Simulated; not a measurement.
# Bi2O6C2H4, PBE: a self-consistent calculation at fixed positions

Program: an electronic-structure code (development build), plane waves with its own PAW datasets. The cell is a known structure type with other elements put in, at an estimated volume. It was generated, and needn't be a real material.

## Input

Lengths are in Å, energies in eV and positions fractional. Keys for the starting density, mixing and convergence are left out.

```yaml
crystal:
  lattice:
    - [3.637335, 0.0, 0.0]
    - [0.0, 6.631374, 0.0]
    - [-1.655303, 0.0, 7.920018]
  atoms:
    - { symbol: Bi, position: [0.5, 0.5, 0.5] }
    - { symbol: Bi, position: [0.5, 0.0, 0.5] }
    - { symbol: O, position: [0.106, 0.75, 0.4409] }
    - { symbol: O, position: [0.894, 0.25, 0.5591] }
    - { symbol: O, position: [0.4246, 0.4397, 0.2293] }
    - { symbol: O, position: [0.5754, 0.9397, 0.7707] }
    - { symbol: O, position: [0.5754, 0.5603, 0.7707] }
    - { symbol: O, position: [0.4246, 0.0603, 0.2293] }
    - { symbol: C, position: [0.4161, 0.25, 0.1517] }
    - { symbol: C, position: [0.5839, 0.75, 0.8483] }
    - { symbol: H, position: [0.399762, 0.25, 0.002705] }
    - { symbol: H, position: [0.600238, 0.75, 0.997295] }
    - { symbol: H, position: [0.048, 0.75, 0.317] }
    - { symbol: H, position: [0.952, 0.25, 0.683] }
kpoints:
  mp_grid: { grid: [5, 3, 3], shift: [0.0, 0.5, 0.5] }
magnetization:
  spin_polarized: false
scf:
  occupations: { method: gaussian, width: 0.2407 }
  lower_state_search: "off"
hamiltonian:
  pseudopotentials: { kind: paw }
  xc: pbe
basis:
  ecutwfc: 420
```

## Result

- Free energy: -28754.9297 eV per cell, -2053.9235 eV per atom (its zero depends on the PAW datasets)
- Energy extrapolated to zero smearing: -28754.8891 eV per cell
- Valence electrons: 78
- k-points at the start of the run: 16
- Spin: not polarised

Electrons near each atom are the smooth valence density's integral over a sphere (radii in Å: Bi 1.40, O 0.95, C 1.06, H 0.66). The spheres may overlap, only waves up to 11 Å⁻¹ are summed, and the values aren't ionic charges.

| Atom | Electrons |
|---|---|
| Bi 1 | 12.98 |
| Bi 2 | 12.98 |
| O 3 | 5.90 |
| O 4 | 5.90 |
| O 5 | 5.77 |
| O 6 | 5.77 |
| O 7 | 5.77 |
| O 8 | 5.77 |
| C 9 | 4.46 |
| C 10 | 4.46 |
| H 11 | 0.74 |
| H 12 | 0.74 |
| H 13 | 1.01 |
| H 14 | 1.01 |

Long-wave Fourier components of the smooth valence density, as its integral over the cell times exp(-iG·r), in electrons:

| h k l | d, Å | Re | Im |
|---|---|---|---|
| 0 0 1 | 7.920 | -29.2 | 0.00 |
| 0 1 1 | 5.084 | -7.79 | 0.00 |
| 0 1 -1 | 5.084 | 7.79 | 0.00 |
| 0 0 2 | 3.960 | 7.09 | 0.00 |
| 1 0 0 | 3.560 | -32.3 | 0.00 |
| 1 0 -1 | 3.529 | 18.1 | 0.00 |
| 0 1 2 | 3.400 | -13.9 | 0.00 |
| 0 1 -2 | 3.400 | 13.9 | 0.00 |
| 0 2 0 | 3.316 | 14.6 | 0.00 |
| 1 1 0 | 3.137 | -0.17 | 0.00 |
| 1 -1 0 | 3.137 | 0.17 | 0.00 |
| 1 1 -1 | 3.115 | -20.2 | 0.00 |
| 1 -1 -1 | 3.115 | 20.2 | 0.00 |
| 0 2 1 | 3.058 | -9.09 | 0.00 |

This state isn't known to be the ground state.
